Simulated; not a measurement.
# S2Na2H2, a composed functional: a self-consistent calculation at fixed positions

Program: an electronic-structure code (development build), plane waves with its own PAW datasets. The cell is a known structure type with other elements put in, at an estimated volume. It was generated, and needn't be a real material.

## Input

Lengths are in Å, energies in eV and positions fractional. Keys for the starting density, mixing and convergence are left out.

```yaml
crystal:
  lattice:
    - [3.850622, 0.0, 0.0]
    - [0.0, 3.843894, 0.0]
    - [1.542436, 0.0, 6.400723]
  atoms:
    - { symbol: S, position: [0.937, 0.25, 0.227] }
    - { symbol: S, position: [0.063, 0.75, 0.773] }
    - { symbol: Na, position: [0.491, 0.25, 0.829] }
    - { symbol: Na, position: [0.509, 0.75, 0.171] }
    - { symbol: H, position: [0.668, 0.25, 0.386] }
    - { symbol: H, position: [0.332, 0.75, 0.614] }
kpoints:
  mp_grid: { grid: [3, 3, 2], shift: [0, 0, 0] }
magnetization:
  spin_polarized: false
scf:
  occupations: { method: fermi_dirac }
hamiltonian:
  pseudopotentials: { kind: paw }
  xc: { exchange: pbe, correlation: pbe, exx: { coeff: 0.377 } }
basis:
  ecutwfc: 420
```

## Result

The hybrid ran on the mesh above. Its free energy and density were then corrected to a 5×5×3 mesh, by adding the change that a PBE run showed between the two meshes.

- Free energy: -4815.2136 eV per cell, -802.5356 eV per atom (its zero depends on the PAW datasets)
- Valence electrons: 32
- k-points at the start of the run: 8
- Spin: not polarised

Electrons near each atom are the smooth valence density's integral over a sphere (radii in Å: S 1.32, Na 1.40, H 0.66). The spheres may overlap, only waves up to 11 Å⁻¹ are summed, and the values aren't ionic charges.

| Atom | Electrons |
|---|---|
| S 1 | 5.63 |
| S 2 | 5.63 |
| Na 3 | 8.36 |
| Na 4 | 8.36 |
| H 5 | 0.82 |
| H 6 | 0.82 |

Long-wave Fourier components of the smooth valence density, as its integral over the cell times exp(-iG·r), in electrons:

| h k l | d, Å | Re | Im |
|---|---|---|---|
| 0 0 1 | 6.401 | 7.94 | 0.00 |
| 1 0 0 | 3.744 | -8.07 | 0.00 |
| 1 0 1 | 3.622 | -1.10 | 0.00 |
| 0 1 1 | 3.295 | 5.15 | 0.00 |
| 0 1 -1 | 3.295 | -5.15 | 0.00 |
| 0 0 2 | 3.200 | -13.3 | 0.00 |
| 1 0 -1 | 2.945 | -8.67 | 0.00 |
| 1 0 2 | 2.775 | 3.27 | 0.00 |
| 1 1 0 | 2.682 | 2.00 | 0.00 |
| 1 -1 0 | 2.682 | -2.00 | 0.00 |
| 1 1 1 | 2.636 | -15.0 | 0.00 |
| 1 -1 1 | 2.636 | 15.0 | 0.00 |
| 0 1 2 | 2.459 | 10.3 | 0.00 |
| 0 1 -2 | 2.459 | -10.3 | 0.00 |

This state isn't known to be the ground state.
